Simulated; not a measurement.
# Sc6Te2Os, PBE0: a self-consistent calculation at fixed positions

Program: an electronic-structure code (development build), plane waves with its own PAW datasets. The cell is a crystal's, with a point defect. It was generated, and needn't be a real material.

## Input

Lengths are in Å, energies in eV and positions fractional. Keys for the starting density, mixing and convergence are left out.

```yaml
crystal:
  lattice:
    - [7.619956, -0.00396, -0.006255]
    - [-3.813407, 6.588893, 0.008962]
    - [-0.003169, 0.003413, 3.854369]
  atoms:
    - { symbol: Sc, position: [0.338873, 0.677096, 0.989986] }
    - { symbol: Te, position: [0.671611, 0.335656, 0.993229] }
    - { symbol: Os, position: [0.002771, 0.008176, 0.502289] }
    - { symbol: Sc, position: [0.61504, 0.006859, 0.499299] }
    - { symbol: Sc, position: [0.383963, 0.381909, 0.502338] }
    - { symbol: Sc, position: [0.00135, 0.613512, 0.5015] }
    - { symbol: Sc, position: [0.241181, 0.003639, 0.005645] }
    - { symbol: Sc, position: [0.758501, 0.760976, 0.004496] }
    - { symbol: Te, position: [0.009064, 0.246206, 0.008811] }
kpoints:
  mp_grid: { grid: [2, 2, 3], shift: [0, 0, 0] }
magnetization:
  spin_polarized: false
scf:
  occupations: { method: gaussian, width: 0.0895 }
hamiltonian:
  pseudopotentials: { kind: paw }
  xc: pbe0
basis:
  ecutwfc: 420
```

## Result

The hybrid ran on the mesh above. Its free energy and density were then corrected to a 3×3×5 mesh, by adding the change that a PBE run showed between the two meshes.

- Free energy: -38170.5022 eV per cell, -4241.1669 eV per atom (its zero depends on the PAW datasets)
- Valence electrons: 114
- k-points at the start of the run: 8
- Spin: not polarised

Electrons near each atom are the smooth valence density's integral over a sphere (radii in Å: Sc 1.40, Te 1.40, Os 1.40). The spheres may overlap, only waves up to 11 Å⁻¹ are summed, and the values aren't ionic charges.

| Atom | Electrons |
|---|---|
| Sc 1 | 9.60 |
| Te 2 | 14.33 |
| Os 3 | 15.17 |
| Sc 4 | 9.46 |
| Sc 5 | 9.46 |
| Sc 6 | 9.44 |
| Sc 7 | 9.69 |
| Sc 8 | 9.64 |
| Te 9 | 14.34 |

Long-wave Fourier components of the smooth valence density, as its integral over the cell times exp(-iG·r), in electrons:

| h k l | d, Å | Re | Im |
|---|---|---|---|
| 1 -1 0 | 6.599 | 8.26 | 0.87 |
| 1 0 0 | 6.593 | 12.8 | 2.99 |
| 0 1 0 | 6.587 | 8.68 | -9.34 |
| 0 0 1 | 3.854 | 11.3 | 0.16 |
| 2 -1 0 | 3.810 | 14.2 | -0.06 |
| 1 -2 0 | 3.806 | 9.79 | 4.71 |
| 1 1 0 | 3.803 | 12.1 | -2.10 |
| 1 -1 -1 | 3.332 | -7.62 | 0.82 |
| 0 1 1 | 3.329 | -7.85 | -6.02 |
| 1 0 -1 | 3.328 | -4.19 | 3.89 |
| 1 0 1 | 3.327 | -4.24 | 2.15 |
| 1 -1 1 | 3.325 | -6.80 | -0.15 |
| 0 1 -1 | 3.324 | -7.14 | -4.63 |
| 2 -2 0 | 3.300 | 1.43 | 4.18 |

This state isn't known to be the ground state.
